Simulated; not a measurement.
# Na8Co2F6, r2SCAN: a self-consistent calculation at fixed positions

Program: an electronic-structure code (development build), plane waves with its own PAW datasets. The cell is a known structure type with other elements put in, then strained and with its atoms displaced. It was generated, and needn't be a real material.

## Input

Lengths are in Å, energies in eV and positions fractional. Keys for the starting density, mixing and convergence are left out.

```yaml
crystal:
  lattice:
    - [8.373574, -0.05922, 0.06782]
    - [-2.359028, 5.723787, -0.020997]
    - [0.063432, -2.813508, 5.18953]
  atoms:
    - { symbol: Na, position: [0.286254, 0.824732, 0.736929] }
    - { symbol: Na, position: [0.107445, 0.667341, 0.206346] }
    - { symbol: Na, position: [0.204531, 0.280115, 0.631246] }
    - { symbol: Co, position: [0.007546, 0.010617, 0.010351] }
    - { symbol: F, position: [0.859635, 0.671956, 0.985702] }
    - { symbol: F, position: [0.539832, 0.909603, 0.559713] }
    - { symbol: F, position: [0.080829, 0.327776, 0.30302] }
    - { symbol: Na, position: [0.781666, 0.827525, 0.406228] }
    - { symbol: Na, position: [0.602332, 0.6591, 0.773649] }
    - { symbol: Na, position: [0.379241, 0.464297, 0.224495] }
    - { symbol: Na, position: [0.69706, 0.265274, 0.951254] }
    - { symbol: F, position: [0.368495, 0.679352, 0.008789] }
    - { symbol: F, position: [0.048118, 0.911153, 0.660727] }
    - { symbol: F, position: [0.580403, 0.322817, 0.332925] }
    - { symbol: Na, position: [0.88437, 0.463452, 0.55158] }
    - { symbol: Co, position: [0.50454, 0.996055, 0.294603] }
kpoints:
  mp_grid: { grid: [3, 4, 4], shift: [0.5, 0.0, 0.5] }
magnetization:
  spin_polarized: false
scf:
  occupations: { method: fermi_dirac }
  lower_state_search: "off"
hamiltonian:
  pseudopotentials: { kind: paw }
  xc: r2scan
basis:
  ecutwfc: 500
```

## Result

- Free energy: -27033.4963 eV per cell, -1689.5935 eV per atom (its zero depends on the PAW datasets)
- Energy extrapolated to zero smearing: -27033.3165 eV per cell
- Valence electrons: 148
- k-points at the start of the run: 24
- Spin: not polarised

Electrons near each atom are the smooth valence density's integral over a sphere (radii in Å: Na 1.40, Co 1.39, F 0.96). The spheres may overlap, only waves up to 11 Å⁻¹ are summed, and the values aren't ionic charges.

| Atom | Electrons |
|---|---|
| Na 1 | 8.34 |
| Na 2 | 8.32 |
| Na 3 | 8.37 |
| Co 4 | 17.05 |
| F 5 | 6.76 |
| F 6 | 6.76 |
| F 7 | 6.78 |
| Na 8 | 8.31 |
| Na 9 | 8.32 |
| Na 10 | 8.39 |
| Na 11 | 8.38 |
| F 12 | 6.78 |
| F 13 | 6.75 |
| F 14 | 6.79 |
| Na 15 | 8.36 |
| Co 16 | 17.34 |

Long-wave Fourier components of the smooth valence density, as its integral over the cell times exp(-iG·r), in electrons:

| h k l | d, Å | Re | Im |
|---|---|---|---|
| 1 0 0 | 7.587 | -0.98 | -0.91 |
| 1 -1 0 | 5.354 | -0.66 | 1.78 |
| 0 0 1 | 5.188 | 1.39 | -12.7 |
| 0 1 0 | 5.016 | 11.4 | 14.4 |
| 0 1 -1 | 4.984 | 11.4 | 4.74 |
| 1 -1 1 | 4.725 | 16.4 | 8.58 |
| 1 0 -1 | 4.707 | 12.4 | -11.8 |
| 1 0 1 | 3.955 | 10.3 | 8.26 |
| 2 -1 0 | 3.929 | 41.9 | -11.7 |
| 2 0 0 | 3.793 | 22.6 | -8.74 |
| 1 1 -1 | 3.767 | 11.6 | -9.35 |
| 1 1 0 | 3.550 | -0.07 | -1.34 |
| 2 -1 1 | 3.449 | 27.4 | -11.9 |
| 2 0 -1 | 3.373 | 1.59 | 27.9 |

This state isn't known to be the ground state.
